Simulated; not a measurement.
# Si2HoOs2, r2SCAN: a self-consistent calculation at fixed positions

Program: an electronic-structure code (development build), plane waves with its own PAW datasets. The cell is a known structure type with other elements put in, then strained and with its atoms displaced. It was generated, and needn't be a real material.

## Input

Lengths are in Å, energies in eV and positions fractional. Keys for the starting density, mixing and convergence are left out.

```yaml
crystal:
  lattice:
    - [-0.076403, 4.285388, -0.019888]
    - [4.095666, -0.076403, 0.134261]
    - [1.852476, 2.127771, -4.920826]
  atoms:
    - { symbol: Si, position: [0.376202, 0.370282, 0.259436] }
    - { symbol: Si, position: [0.629492, 0.643505, 0.754566] }
    - { symbol: Ho, position: [0.0069, 0.011349, 0.996128] }
    - { symbol: Os, position: [0.748828, 0.243827, 0.506675] }
    - { symbol: Os, position: [0.246722, 0.74907, 0.512341] }
kpoints:
  mp_grid: { grid: [5, 5, 4], shift: [0.5, 0.5, 0.5] }
magnetization:
  spin_polarized: false
scf:
  occupations: { method: fermi_dirac }
  lower_state_search: standard
hamiltonian:
  pseudopotentials: { kind: paw }
  xc: r2scan
basis:
  ecutwfc: 500
```

## Result

- Free energy: -35404.6952 eV per cell, -7080.9390 eV per atom (its zero depends on the PAW datasets)
- Energy extrapolated to zero smearing: -35404.4806 eV per cell
- Valence electrons: 61
- k-points at the start of the run: 50
- Spin: not polarised

Electrons near each atom are the smooth valence density's integral over a sphere (radii in Å: Si 1.40, Ho 1.40, Os 1.40). The spheres may overlap, only waves up to 11 Å⁻¹ are summed, and the values aren't ionic charges.

| Atom | Electrons |
|---|---|
| Si 1 | 3.94 |
| Si 2 | 3.99 |
| Ho 3 | 18.86 |
| Os 4 | 15.06 |
| Os 5 | 15.06 |

Long-wave Fourier components of the smooth valence density, as its integral over the cell times exp(-iG·r), in electrons:

| h k l | d, Å | Re | Im |
|---|---|---|---|
| 0 0 1 | 4.970 | -8.55 | 1.99 |
| 1 0 1 | 3.944 | 13.4 | -0.14 |
| 1 0 0 | 3.923 | 13.3 | -0.64 |
| 0 1 0 | 3.868 | 13.6 | -1.01 |
| 0 1 1 | 3.698 | 12.0 | -0.47 |
| 1 -1 0 | 3.012 | -2.58 | 0.60 |
| 1 1 1 | 2.905 | -2.50 | -1.01 |
| 0 1 -1 | 2.659 | 13.4 | -1.19 |
| 1 -1 1 | 2.638 | 27.9 | -0.44 |
| 1 0 2 | 2.630 | 12.8 | 0.00 |
| 1 0 -1 | 2.611 | 12.8 | -0.83 |
| 1 1 0 | 2.554 | 26.8 | -0.80 |
| 1 -1 -1 | 2.518 | 26.6 | 0.80 |
| 0 1 2 | 2.497 | 13.2 | -0.44 |

This state isn't known to be the ground state.
